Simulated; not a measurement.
# RbTe2La, PBE: a self-consistent calculation at fixed positions

Program: an electronic-structure code (development build), plane waves with its own PAW datasets. The cell is a known structure type with other elements put in, then strained and with its atoms displaced. It was generated, and needn't be a real material.

## Input

Lengths are in Å, energies in eV and positions fractional. Keys for the starting density, mixing and convergence are left out.

```yaml
crystal:
  lattice:
    - [2.361299, 4.093965, 0.003113]
    - [-2.340425, 4.081913, -0.006597]
    - [-2.33045, 1.35311, 8.20429]
  atoms:
    - { symbol: Rb, position: [0.505961, 0.004575, 0.49703] }
    - { symbol: Te, position: [0.254589, 0.479833, 0.782643] }
    - { symbol: Te, position: [0.736512, 0.533146, 0.222438] }
    - { symbol: La, position: [0.995234, 0.012962, 0.994933] }
kpoints:
  mp_grid: { grid: [5, 5, 3], shift: [0.5, 0.0, 0.0] }
magnetization:
  spin_polarized: false
scf:
  occupations: { method: fermi_dirac }
  lower_state_search: "off"
hamiltonian:
  pseudopotentials: { kind: paw }
  xc: pbe
basis:
  ecutwfc: 420
```

## Result

- Free energy: -23483.2394 eV per cell, -5870.8099 eV per atom (its zero depends on the PAW datasets)
- Energy extrapolated to zero smearing: -23483.2394 eV per cell
- Valence electrons: 52
- k-points at the start of the run: 38
- Spin: not polarised

Electrons near each atom are the smooth valence density's integral over a sphere (radii in Å: Rb 1.40, Te 1.40, La 1.40). The spheres may overlap, only waves up to 11 Å⁻¹ are summed, and the values aren't ionic charges.

| Atom | Electrons |
|---|---|
| Rb 1 | 7.48 |
| Te 2 | 14.22 |
| Te 3 | 14.20 |
| La 4 | 8.12 |

Long-wave Fourier components of the smooth valence density, as its integral over the cell times exp(-iG·r), in electrons:

| h k l | d, Å | Re | Im |
|---|---|---|---|
| 0 0 1 | 8.210 | 7.00 | 0.04 |
| 0 0 2 | 4.105 | -10.3 | 1.30 |
| 1 1 0 | 4.033 | -2.36 | 0.10 |
| 1 0 0 | 4.032 | -1.09 | 0.35 |
| 0 1 1 | 4.010 | -0.28 | -0.20 |
| 1 1 1 | 3.879 | -11.7 | 0.28 |
| 1 0 -1 | 3.873 | -11.6 | -1.32 |
| 0 1 0 | 3.866 | -11.5 | 0.30 |
| 1 0 1 | 3.409 | 30.0 | 0.45 |
| 1 1 -1 | 3.407 | 29.6 | -0.74 |
| 0 1 2 | 3.387 | 29.9 | -1.53 |
| 1 1 2 | 3.144 | -5.33 | 0.41 |
| 0 1 -1 | 3.142 | -7.01 | -0.11 |
| 1 0 -2 | 3.139 | -6.32 | -0.19 |

This state isn't known to be the ground state.
